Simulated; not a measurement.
# B2Na2P4K4, a composed functional: a self-consistent calculation at fixed positions

Program: an electronic-structure code (development build), plane waves with its own PAW datasets. The cell is strained, with displaced atoms. It was generated, and needn't be a real material.

## Input

Lengths are in Å, energies in eV and positions fractional. Keys for the starting density, mixing and convergence are left out.

```yaml
crystal:
  lattice:
    - [-0.040229, 5.080345, -0.036087]
    - [6.289126, -2.590674, -0.000167]
    - [-0.053695, 2.615492, -10.40929]
  atoms:
    - { symbol: B, position: [0.504097, 0.999611, 0.998117] }
    - { symbol: Na, position: [0.298915, 0.458266, 0.86357] }
    - { symbol: Na, position: [0.707772, 0.540096, 0.130674] }
    - { symbol: P, position: [0.450944, 0.301688, 0.376285] }
    - { symbol: P, position: [0.529291, 0.689985, 0.628966] }
    - { symbol: K, position: [0.02705, 0.847721, 0.814226] }
    - { symbol: K, position: [0.975552, 0.157501, 0.179038] }
    - { symbol: B, position: [0.486987, 0.49426, 0.500739] }
    - { symbol: P, position: [0.341557, 0.757827, 0.097151] }
    - { symbol: P, position: [0.658745, 0.241364, 0.9121] }
    - { symbol: K, position: [0.181136, 0.766065, 0.407506] }
    - { symbol: K, position: [0.844125, 0.243205, 0.589272] }
kpoints:
  mp_grid: { grid: [4, 3, 2], shift: [0.5, 0.0, 0.0] }
magnetization:
  spin_polarized: false
scf:
  occupations: { method: fermi_dirac, width: 0.0521 }
  lower_state_search: "off"
hamiltonian:
  pseudopotentials: { kind: paw }
  xc: { exchange: { pbe: 0.25, slater: 0.75 }, correlation: pbe }
basis:
  ecutwfc: 420
```

## Result

- Free energy: -12077.5714 eV per cell, -1006.4643 eV per atom (its zero depends on the PAW datasets)
- Energy extrapolated to zero smearing: -12077.5714 eV per cell
- Valence electrons: 80
- k-points at the start of the run: 12
- Spin: not polarised

Electrons near each atom are the smooth valence density's integral over a sphere (radii in Å: B 1.15, Na 1.40, P 1.39, K 1.40). The spheres may overlap, only waves up to 11 Å⁻¹ are summed, and the values aren't ionic charges.

| Atom | Electrons |
|---|---|
| B 1 | 2.95 |
| Na 2 | 8.30 |
| Na 3 | 8.30 |
| P 4 | 4.63 |
| P 5 | 4.58 |
| K 6 | 7.81 |
| K 7 | 7.81 |
| B 8 | 3.00 |
| P 9 | 4.56 |
| P 10 | 4.65 |
| K 11 | 7.82 |
| K 12 | 7.83 |

Long-wave Fourier components of the smooth valence density, as its integral over the cell times exp(-iG·r), in electrons:

| h k l | d, Å | Re | Im |
|---|---|---|---|
| 0 0 1 | 10.390 | 5.56 | 0.13 |
| 0 1 0 | 6.268 | -8.65 | -0.39 |
| 0 1 -1 | 5.368 | 0.15 | 0.24 |
| 0 1 1 | 5.367 | -1.94 | -0.39 |
| 0 0 2 | 5.195 | 2.36 | -0.50 |
| 1 -1 1 | 4.629 | 0.29 | 0.12 |
| 1 -1 0 | 4.602 | 0.26 | 0.73 |
| 1 0 1 | 4.580 | 0.79 | 1.42 |
| 1 0 0 | 4.554 | 0.94 | -1.06 |
| 0 1 -2 | 4.000 | 1.79 | -1.47 |
| 0 1 2 | 4.000 | -6.90 | -0.36 |
| 1 -1 2 | 3.933 | -1.05 | 0.12 |
| 1 0 2 | 3.903 | 12.4 | -0.49 |
| 1 -1 -1 | 3.884 | 10.5 | -1.34 |

This state isn't known to be the ground state.
